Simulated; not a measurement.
# F6Rb3Y, PBE: a self-consistent calculation at fixed positions

Program: an electronic-structure code (development build), plane waves with its own PAW datasets. The cell matches entry 1529659 of the Crystallography Open Database, at 1.019 times its volume per atom.

## Input

Lengths are in Å, energies in eV and positions fractional. Keys for the starting density, mixing and convergence are left out.

```yaml
crystal:
  lattice:
    - [0.0, 6.590913, 0.0]
    - [6.590913, 0.0, 0.0]
    - [3.295457, 3.295457, -4.729358]
  atoms:
    - { symbol: F, position: [0.21, 0.21, 0.58] }
    - { symbol: F, position: [0.79, 0.79, 0.42] }
    - { symbol: Rb, position: [0.75, 0.25, 0.5] }
    - { symbol: Rb, position: [0.25, 0.75, 0.5] }
    - { symbol: Rb, position: [0.5, 0.5, 0.0] }
    - { symbol: F, position: [0.0, 0.29, 0.0] }
    - { symbol: F, position: [0.29, 0.0, 0.0] }
    - { symbol: F, position: [1.0, 0.71, 0.0] }
    - { symbol: F, position: [0.71, 1.0, 0.0] }
    - { symbol: "Y", position: [0.0, 0.0, 0.0] }
kpoints:
  mp_grid: { grid: [4, 4, 4], shift: [0.0, 0.0, 0.0] }
magnetization:
  spin_polarized: false
scf:
  occupations: { method: fermi_dirac }
  lower_state_search: "off"
hamiltonian:
  pseudopotentials: { kind: paw }
  xc: pbe
basis:
  ecutwfc: 420
```

## Result

- Free energy: -18513.0691 eV per cell, -1851.3069 eV per atom (its zero depends on the PAW datasets)
- Energy extrapolated to zero smearing: -18513.0691 eV per cell
- Valence electrons: 80
- k-points at the start of the run: 13
- Spin: not polarised

Electrons near each atom are the smooth valence density's integral over a sphere (radii in Å: F 0.96, Rb 1.40, Y 1.40). The spheres may overlap, only waves up to 11 Å⁻¹ are summed, and the values aren't ionic charges.

| Atom | Electrons |
|---|---|
| F 1 | 6.76 |
| F 2 | 6.76 |
| Rb 3 | 7.47 |
| Rb 4 | 7.47 |
| Rb 5 | 7.44 |
| F 6 | 6.81 |
| F 7 | 6.81 |
| F 8 | 6.81 |
| F 9 | 6.81 |
| Y 10 | 10.54 |

Long-wave Fourier components of the smooth valence density, as its integral over the cell times exp(-iG·r), in electrons:

| h k l | d, Å | Re | Im |
|---|---|---|---|
| 0 1 0 | 5.408 | 15.0 | 0.00 |
| 0 1 1 | 5.408 | 15.0 | 0.00 |
| 1 0 0 | 5.408 | 15.0 | 0.00 |
| 1 0 1 | 5.408 | 15.0 | 0.00 |
| 0 0 1 | 4.729 | 16.2 | 0.00 |
| 1 1 1 | 4.660 | 7.88 | 0.00 |
| 1 -1 0 | 4.660 | 7.88 | 0.00 |
| 1 1 0 | 3.320 | 3.95 | 0.00 |
| 1 -1 1 | 3.320 | 3.95 | 0.00 |
| 1 -1 -1 | 3.320 | 3.95 | 0.00 |
| 1 1 2 | 3.320 | 3.95 | 0.00 |
| 0 2 1 | 3.296 | 33.3 | 0.00 |
| 2 0 1 | 3.296 | 33.3 | 0.00 |
| 0 1 2 | 2.844 | 1.94 | 0.00 |

This state isn't known to be the ground state.
